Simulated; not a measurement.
# Se2Tb2, r2SCAN: a self-consistent calculation at fixed positions

Program: an electronic-structure code (development build), plane waves with its own PAW datasets. The cell is a known structure type with other elements put in, at an estimated volume. It was generated, and needn't be a real material.

## Input

Lengths are in Å, energies in eV and positions fractional. Keys for the starting density, mixing and convergence are left out.

```yaml
crystal:
  lattice:
    - [0.0, 2.887115, 2.887115]
    - [2.887115, 0.0, 2.887115]
    - [5.77423, 5.77423, 0.0]
  atoms:
    - { symbol: Se, position: [0.0, 0.0, 0.0], spin: 0.0 }
    - { symbol: Se, position: [0.0, 0.0, 0.5], spin: 0.0 }
    - { symbol: Tb, position: [0.5, 0.5, 0.25], spin: 6.0 }
    - { symbol: Tb, position: [0.5, 0.5, 0.75], spin: -6.0 }
kpoints:
  mp_grid: { grid: [5, 5, 3], shift: [0.5, 0.5, 0.0] }
magnetization:
  spin_polarized: true
scf:
  occupations: { method: gaussian, width: 0.0616 }
hamiltonian:
  pseudopotentials: { kind: paw }
  xc: r2scan
basis:
  ecutwfc: 500
```

## Result

- Free energy: -30878.4516 eV per cell, -7719.6129 eV per atom (its zero depends on the PAW datasets)
- Energy extrapolated to zero smearing: -30878.4466 eV per cell
- Valence electrons: 70
- k-points at the start of the run: 38 (the crystal's symmetry wasn't imposed)
- Spin: collinear
- Total spin moment of the cell: about 0.0 μB

Electrons near each atom are the smooth valence density's integral over a sphere (radii in Å: Se 1.40, Tb 1.40). The spheres may overlap, only waves up to 11 Å⁻¹ are summed, and the values aren't ionic charges. The spin moments are the program's own, from other spheres that don't overlap.

| Atom | Electrons | Spin moment, μB |
|---|---|---|
| Se 1 | 15.26 | 0.00 |
| Se 2 | 15.26 | 0.00 |
| Tb 3 | 16.76 | 5.82 |
| Tb 4 | 16.76 | -5.82 |

Long-wave Fourier components of the smooth valence density, as its integral over the cell times exp(-iG·r), in electrons:

| h k l | d, Å | Re | Im |
|---|---|---|---|
| 1 0 0 | 3.334 | -1.57 | 0.00 |
| 0 0 2 | 3.334 | -1.57 | 0.00 |
| 0 1 0 | 3.334 | -1.57 | 0.00 |
| 1 1 2 | 3.334 | -1.58 | 0.00 |
| 0 1 2 | 2.887 | 43.7 | 0.00 |
| 1 0 2 | 2.887 | 43.7 | 0.00 |
| 1 1 0 | 2.887 | 43.7 | 0.00 |
| 1 -1 0 | 2.042 | 31.6 | 0.00 |
| 0 1 -2 | 2.042 | 31.6 | 0.00 |
| 1 0 -2 | 2.042 | 31.6 | 0.00 |
| 1 1 4 | 2.042 | 31.6 | 0.00 |
| 1 2 2 | 2.042 | 31.6 | 0.00 |
| 2 1 2 | 2.042 | 31.6 | 0.00 |
| 1 0 4 | 1.741 | 0.84 | 0.00 |

This state isn't known to be the ground state. An open f shell has many self-consistent states, and a run often ends in a higher one.
